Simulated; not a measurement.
# Au, a composed functional: a self-consistent calculation at fixed positions

Program: an electronic-structure code (development build), plane waves with its own PAW datasets. The system is an isolated atom, molecule or cluster in a periodic box.

## Input

Lengths are in Å, energies in eV and positions fractional. Keys for the starting density, mixing and convergence are left out.

```yaml
crystal:
  lattice:
    - [11.338574, 0.0, 0.0]
    - [0.0, 10.615257, 0.0]
    - [0.0, 0.0, 10.997774]
  atoms:
    - { symbol: Au, position: [0.5, 0.5, 0.5], spin: 1.0 }
kpoints:
  mp_grid: { grid: [1, 1, 1], shift: [0, 0, 0] }
magnetization:
  spin_polarized: true
scf:
  occupations: { method: gaussian, width: 0.0799 }
hamiltonian:
  pseudopotentials: { kind: paw }
  xc:
    exchange: pbe
    correlation: pbe
    exx: { coeff: 0.165, omega: 0.162 }
basis:
  ecutwfc: 420
```

## Result

- Free energy: -13148.2964 eV per cell, -13148.2964 eV per atom (its zero depends on the PAW datasets)
- Valence electrons: 19
- k-points at the start of the run: 1
- Spin: collinear
- Total spin moment of the cell: about 1.0 μB

Electrons near each atom are the smooth valence density's integral over a sphere (radii in Å: Au 1.40). The spheres may overlap, only waves up to 11 Å⁻¹ are summed, and the values aren't ionic charges. The spin moments are the program's own, from other spheres that don't overlap.

| Atom | Electrons | Spin moment, μB |
|---|---|---|
| Au 1 | 17.57 | 1.00 |

Long-wave Fourier components of the smooth valence density, as its integral over the cell times exp(-iG·r), in electrons:

| h k l | d, Å | Re | Im |
|---|---|---|---|
| 1 0 0 | 11.339 | -18.3 | 0.00 |
| 0 0 1 | 10.998 | -18.3 | 0.00 |
| 0 1 0 | 10.615 | -18.2 | 0.00 |
| 1 0 1 | 7.894 | 17.6 | 0.00 |
| 1 0 -1 | 7.894 | 17.6 | 0.00 |
| 1 1 0 | 7.749 | 17.5 | 0.00 |
| 1 -1 0 | 7.749 | 17.5 | 0.00 |
| 0 1 1 | 7.638 | 17.5 | 0.00 |
| 0 1 -1 | 7.638 | 17.5 | 0.00 |
| 1 1 1 | 6.335 | -16.9 | 0.00 |
| 1 1 -1 | 6.335 | -16.9 | 0.00 |
| 1 -1 1 | 6.335 | -16.9 | 0.00 |
| 1 -1 -1 | 6.335 | -16.9 | 0.00 |
| 2 0 0 | 5.669 | 16.4 | 0.00 |

This state isn't known to be the ground state.
